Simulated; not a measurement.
# Tb2B2Pd6, r2SCAN: a self-consistent calculation at fixed positions

Program: an electronic-structure code (development build), plane waves with its own PAW datasets. The cell is strained, with displaced atoms. It was generated, and needn't be a real material.

## Input

Lengths are in Å, energies in eV and positions fractional. Keys for the starting density, mixing and convergence are left out.

```yaml
crystal:
  lattice:
    - [8.367971, 0.038049, -0.019417]
    - [0.019025, 4.204727, -0.008452]
    - [-0.009709, -0.008452, 4.213877]
  atoms:
    - { symbol: Tb, position: [0.993817, 0.980444, 0.047737] }
    - { symbol: Tb, position: [0.491588, 0.000648, 0.994402] }
    - { symbol: B, position: [0.248939, 0.486961, 0.511049] }
    - { symbol: B, position: [0.731707, 0.467687, 0.481335] }
    - { symbol: Pd, position: [0.000458, 0.493129, 0.544742] }
    - { symbol: Pd, position: [0.507329, 0.474027, 0.475241] }
    - { symbol: Pd, position: [0.244825, 0.011542, 0.515753] }
    - { symbol: Pd, position: [0.764619, 0.977964, 0.483387] }
    - { symbol: Pd, position: [0.270941, 0.453496, 0.999219] }
    - { symbol: Pd, position: [0.741309, 0.493872, 0.018417] }
kpoints:
  mp_grid: { grid: [2, 4, 4], shift: [0.0, 0.0, 0.5] }
magnetization:
  spin_polarized: false
scf:
  occupations: { method: fermi_dirac }
hamiltonian:
  pseudopotentials: { kind: paw }
  xc: r2scan
basis:
  ecutwfc: 500
```

## Result

- Free energy: -62135.1024 eV per cell, -6213.5102 eV per atom (its zero depends on the PAW datasets)
- Energy extrapolated to zero smearing: -62134.9129 eV per cell
- Valence electrons: 152
- k-points at the start of the run: 16
- Spin: not polarised

Electrons near each atom are the smooth valence density's integral over a sphere (radii in Å: Tb 1.40, B 1.15, Pd 1.40). The spheres may overlap, only waves up to 11 Å⁻¹ are summed, and the values aren't ionic charges.

| Atom | Electrons |
|---|---|
| Tb 1 | 16.90 |
| Tb 2 | 16.94 |
| B 3 | 3.29 |
| B 4 | 3.52 |
| Pd 5 | 17.56 |
| Pd 6 | 17.79 |
| Pd 7 | 17.67 |
| Pd 8 | 17.64 |
| Pd 9 | 17.67 |
| Pd 10 | 17.67 |

Long-wave Fourier components of the smooth valence density, as its integral over the cell times exp(-iG·r), in electrons:

| h k l | d, Å | Re | Im |
|---|---|---|---|
| 1 0 0 | 8.368 | -1.30 | 0.52 |
| 0 0 1 | 4.214 | -3.85 | -3.76 |
| 0 1 0 | 4.205 | -3.41 | -5.57 |
| 2 0 0 | 4.184 | -3.28 | 4.57 |
| 1 1 0 | 3.771 | -1.91 | 2.54 |
| 1 0 -1 | 3.771 | -9.31 | -2.15 |
| 1 0 1 | 3.757 | 0.76 | 0.73 |
| 1 -1 0 | 3.743 | 9.97 | -5.58 |
| 0 1 -1 | 2.982 | 1.45 | 2.60 |
| 2 1 0 | 2.979 | 1.98 | 5.65 |
| 2 0 -1 | 2.976 | 2.49 | 4.12 |
| 0 1 1 | 2.970 | 2.35 | -3.64 |
| 2 0 1 | 2.962 | 2.82 | 3.81 |
| 2 -1 0 | 2.952 | 1.69 | 1.01 |

This state isn't known to be the ground state.
